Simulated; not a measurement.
# Cs2O2Cl2H2, r2SCAN: a self-consistent calculation at fixed positions

Program: an electronic-structure code (development build), plane waves with its own PAW datasets. The cell is disordered. It was generated, and needn't be a real material.

## Input

Lengths are in Å, energies in eV and positions fractional. Keys for the starting density, mixing and convergence are left out.

```yaml
crystal:
  lattice:
    - [5.039859, -0.344268, 0.360684]
    - [-0.623096, 5.525346, -0.55727]
    - [-0.506108, 0.173161, 6.060115]
  atoms:
    - { symbol: Cs, position: [0.931188, 0.814264, 0.586609] }
    - { symbol: Cs, position: [0.814629, 0.323839, 0.059621] }
    - { symbol: O, position: [0.293396, 0.739731, 0.050345] }
    - { symbol: O, position: [0.142512, 0.360927, 0.635959] }
    - { symbol: Cl, position: [0.617266, 0.260209, 0.553052] }
    - { symbol: Cl, position: [0.362547, 0.493899, 0.356685] }
    - { symbol: H, position: [0.236199, 0.080265, 0.952602] }
    - { symbol: H, position: [0.412731, 8.0e-05, 0.798158] }
kpoints:
  mp_grid: { grid: [4, 4, 3], shift: [0.5, 0.5, 0.5] }
magnetization:
  spin_polarized: false
scf:
  occupations: { method: fermi_dirac }
  lower_state_search: "off"
hamiltonian:
  pseudopotentials: { kind: paw }
  xc: r2scan
basis:
  ecutwfc: 500
```

## Result

- Free energy: -14701.5030 eV per cell, -1837.6879 eV per atom (its zero depends on the PAW datasets)
- Energy extrapolated to zero smearing: -14701.4120 eV per cell
- Valence electrons: 46
- k-points at the start of the run: 24
- Spin: not polarised

Electrons near each atom are the smooth valence density's integral over a sphere (radii in Å: Cs 1.40, O 0.95, Cl 1.28, H 0.66). The spheres may overlap, only waves up to 11 Å⁻¹ are summed, and the values aren't ionic charges.

| Atom | Electrons |
|---|---|
| Cs 1 | 6.72 |
| Cs 2 | 6.72 |
| O 3 | 5.27 |
| O 4 | 5.32 |
| Cl 5 | 6.18 |
| Cl 6 | 6.10 |
| H 7 | 0.48 |
| H 8 | 0.46 |

Long-wave Fourier components of the smooth valence density, as its integral over the cell times exp(-iG·r), in electrons:

| h k l | d, Å | Re | Im |
|---|---|---|---|
| 0 0 1 | 6.070 | -5.94 | 1.96 |
| 0 1 0 | 5.480 | -8.70 | -4.82 |
| 1 0 0 | 4.975 | 1.27 | -3.57 |
| 0 1 -1 | 4.207 | -0.01 | 0.06 |
| 1 -1 0 | 4.082 | -5.25 | 1.95 |
| 0 1 1 | 3.941 | 4.63 | 7.80 |
| 1 0 -1 | 3.897 | 0.77 | -6.53 |
| 1 0 1 | 3.800 | -1.48 | 3.31 |
| 1 -1 1 | 3.432 | -7.85 | 2.57 |
| 1 1 0 | 3.383 | 6.75 | 4.92 |
| 1 -1 -1 | 3.344 | -11.6 | -0.71 |
| 0 0 2 | 3.035 | 8.55 | -9.88 |
| 1 1 -1 | 3.031 | 5.87 | -3.36 |
| 1 1 1 | 2.885 | 3.70 | -15.8 |

This state isn't known to be the ground state.
